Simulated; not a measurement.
# B2, PBE: a self-consistent calculation at fixed positions

Program: an electronic-structure code (development build), plane waves with its own PAW datasets. The cell is a known structure type with other elements put in, at an estimated volume. It was generated, and needn't be a real material.

## Input

Lengths are in Å, energies in eV and positions fractional. Keys for the starting density, mixing and convergence are left out.

```yaml
crystal:
  lattice:
    - [0.0, 2.041184, 2.041184]
    - [2.041184, 0.0, 2.041184]
    - [2.041184, 2.041184, 0.0]
  atoms:
    - { symbol: B, position: [0.0, 0.0, 0.0] }
    - { symbol: B, position: [0.25, 0.25, 0.25] }
kpoints:
  mp_grid: { grid: [8, 8, 8], shift: [0.0, 0.0, 0.0] }
magnetization:
  spin_polarized: false
scf:
  occupations: { method: fermi_dirac }
  lower_state_search: "off"
hamiltonian:
  pseudopotentials: { kind: paw }
  xc: pbe
basis:
  ecutwfc: 420
```

## Result

- Free energy: -309.9475 eV per cell, -154.9737 eV per atom (its zero depends on the PAW datasets)
- Energy extrapolated to zero smearing: -309.9328 eV per cell
- Valence electrons: 6
- k-points at the start of the run: 29
- Spin: not polarised

Electrons near each atom are the smooth valence density's integral over a sphere (radii in Å: B 1.15). The spheres may overlap, only waves up to 11 Å⁻¹ are summed, and the values aren't ionic charges.

| Atom | Electrons |
|---|---|
| B 1 | 3.08 |
| B 2 | 3.08 |

Long-wave Fourier components of the smooth valence density, as its integral over the cell times exp(-iG·r), in electrons:

| h k l | d, Å | Re | Im |
|---|---|---|---|
| 0 0 1 | 2.357 | 0.82 | -0.82 |
| 0 1 0 | 2.357 | 0.82 | -0.82 |
| 1 0 0 | 2.357 | 0.82 | -0.82 |
| 1 1 1 | 2.357 | 0.82 | 0.82 |
| 1 2 1 | 1.443 | 0.06 | 0.00 |
| 2 1 1 | 1.443 | 0.06 | 0.00 |
| 0 1 -1 | 1.443 | 0.06 | 0.00 |
| 1 0 -1 | 1.443 | 0.06 | 0.00 |
| 1 1 2 | 1.443 | 0.06 | 0.00 |
| 1 -1 0 | 1.443 | 0.06 | 0.00 |
| 0 1 2 | 1.231 | -0.07 | -0.07 |
| 0 2 1 | 1.231 | -0.07 | -0.07 |
| 1 0 2 | 1.231 | -0.07 | -0.07 |
| 1 1 -1 | 1.231 | -0.07 | 0.07 |

This state isn't known to be the ground state.
